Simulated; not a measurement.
# AgNMn3, a composed functional: a self-consistent calculation at fixed positions

Program: an electronic-structure code (development build), plane waves with its own PAW datasets. The cell matches entry 1509463 of the Crystallography Open Database, at 1.006 times its volume per atom.

## Input

Lengths are in Å, energies in eV and positions fractional. Keys for the starting density, mixing and convergence are left out.

```yaml
crystal:
  lattice:
    - [4.027678, 0.0, 0.0]
    - [0.0, 4.027678, 0.0]
    - [0.0, 0.0, 4.027678]
  atoms:
    - { symbol: Ag, position: [0.0, 0.0, 0.0] }
    - { symbol: "N", position: [0.5, 0.5, 0.5] }
    - { symbol: Mn, position: [0.0, 0.5, 0.5], spin: 4.5 }
    - { symbol: Mn, position: [0.5, 0.0, 0.5], spin: 4.5 }
    - { symbol: Mn, position: [0.5, 0.5, 0.0], spin: 4.5 }
kpoints:
  mp_grid: { grid: [3, 3, 3], shift: [0, 0, 0] }
magnetization:
  spin_polarized: true
scf:
  occupations: { method: fermi_dirac }
hamiltonian:
  pseudopotentials: { kind: paw }
  xc: { exchange: pbe, correlation: pbe, exx: { coeff: 0.058 } }
basis:
  ecutwfc: 420
```

## Result

The hybrid ran on the mesh above. Its free energy and density were then corrected to a 5×5×5 mesh, by adding the change that a PBE run showed between the two meshes.

- Free energy: -19671.4683 eV per cell, -3934.2937 eV per atom (its zero depends on the PAW datasets)
- Valence electrons: 69
- k-points at the start of the run: 4
- Spin: collinear
- Total spin moment of the cell: about 10.4 μB

Electrons near each atom are the smooth valence density's integral over a sphere (radii in Å: Ag 1.40, N 1.02, Mn 1.40). The spheres may overlap, only waves up to 11 Å⁻¹ are summed, and the values aren't ionic charges. The spin moments are the program's own, from other spheres that don't overlap.

| Atom | Electrons | Spin moment, μB |
|---|---|---|
| Ag 1 | 18.22 | 0.02 |
| N 2 | 5.06 | -0.05 |
| Mn 3 | 14.58 | 3.15 |
| Mn 4 | 14.58 | 3.15 |
| Mn 5 | 14.58 | 3.15 |

Long-wave Fourier components of the smooth valence density, as its integral over the cell times exp(-iG·r), in electrons:

| h k l | d, Å | Re | Im |
|---|---|---|---|
| 0 0 1 | 4.028 | -0.99 | 0.00 |
| 0 1 0 | 4.028 | -0.99 | 0.00 |
| 1 0 0 | 4.028 | -0.99 | 0.00 |
| 0 1 1 | 2.848 | 5.29 | 0.00 |
| 0 1 -1 | 2.848 | 5.29 | 0.00 |
| 1 0 1 | 2.848 | 5.29 | 0.00 |
| 1 0 -1 | 2.848 | 5.29 | 0.00 |
| 1 1 0 | 2.848 | 5.29 | 0.00 |
| 1 -1 0 | 2.848 | 5.29 | 0.00 |
| 1 1 1 | 2.325 | 33.3 | 0.00 |
| 1 1 -1 | 2.325 | 33.3 | 0.00 |
| 1 -1 1 | 2.325 | 33.3 | 0.00 |
| 1 -1 -1 | 2.325 | 33.3 | 0.00 |
| 0 0 2 | 2.014 | 33.2 | 0.00 |

This state isn't known to be the ground state.
